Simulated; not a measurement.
# TaZn4As3, r2SCAN: a self-consistent calculation at fixed positions

Program: an electronic-structure code (development build), plane waves with its own PAW datasets. The cell is a known structure type with other elements put in, at an estimated volume. It was generated, and needn't be a real material.

## Input

Lengths are in Å, energies in eV and positions fractional. Keys for the starting density, mixing and convergence are left out.

```yaml
crystal:
  lattice:
    - [2.049642, 3.550078, 0.0]
    - [-2.049642, 3.550078, 0.0]
    - [0.0, -2.366719, 10.769131]
  atoms:
    - { symbol: Ta, position: [0.5, 0.5, 0.5] }
    - { symbol: Zn, position: [0.09206, 0.09206, 0.27618] }
    - { symbol: Zn, position: [0.90794, 0.90794, 0.72382] }
    - { symbol: Zn, position: [0.3006, 0.3006, 0.9018] }
    - { symbol: Zn, position: [0.6994, 0.6994, 0.0982] }
    - { symbol: As, position: [0.22599, 0.22599, 0.67797] }
    - { symbol: As, position: [0.77401, 0.77401, 0.32203] }
    - { symbol: As, position: [0.0, 0.0, 0.0] }
kpoints:
  mp_grid: { grid: [5, 5, 2], shift: [0.5, 0.5, 0.5] }
magnetization:
  spin_polarized: false
scf:
  occupations: { method: cold, width: 0.0417 }
  lower_state_search: "off"
hamiltonian:
  pseudopotentials: { kind: paw }
  xc: r2scan
basis:
  ecutwfc: 500
```

## Result

- Free energy: -37838.3667 eV per cell, -4729.7958 eV per atom (its zero depends on the PAW datasets)
- Energy extrapolated to zero smearing: -37838.3664 eV per cell
- Valence electrons: 106
- k-points at the start of the run: 15
- Spin: not polarised

Electrons near each atom are the smooth valence density's integral over a sphere (radii in Å: Ta 1.40, Zn 1.40, As 1.40). The spheres may overlap, only waves up to 11 Å⁻¹ are summed, and the values aren't ionic charges.

| Atom | Electrons |
|---|---|
| Ta 1 | 10.73 |
| Zn 2 | 11.36 |
| Zn 3 | 11.36 |
| Zn 4 | 11.30 |
| Zn 5 | 11.30 |
| As 6 | 14.30 |
| As 7 | 14.30 |
| As 8 | 14.24 |

Long-wave Fourier components of the smooth valence density, as its integral over the cell times exp(-iG·r), in electrons:

| h k l | d, Å | Re | Im |
|---|---|---|---|
| 0 0 1 | 10.769 | 4.71 | 0.00 |
| 0 0 2 | 5.385 | -5.84 | 0.00 |
| 0 0 3 | 3.590 | 28.9 | 0.00 |
| 0 1 0 | 3.529 | 16.4 | 0.00 |
| 1 0 0 | 3.529 | 16.4 | 0.00 |
| 1 1 -1 | 3.529 | 16.4 | 0.00 |
| 0 1 -1 | 3.467 | -9.72 | 0.00 |
| 1 0 -1 | 3.467 | -9.72 | 0.00 |
| 1 1 0 | 3.467 | -9.70 | 0.00 |
| 0 1 1 | 3.250 | 28.4 | 0.00 |
| 1 0 1 | 3.250 | 28.4 | 0.00 |
| 1 1 -2 | 3.250 | 28.5 | 0.00 |
| 0 1 -2 | 3.111 | -16.1 | 0.00 |
| 1 0 -2 | 3.111 | -16.1 | 0.00 |

This state isn't known to be the ground state.
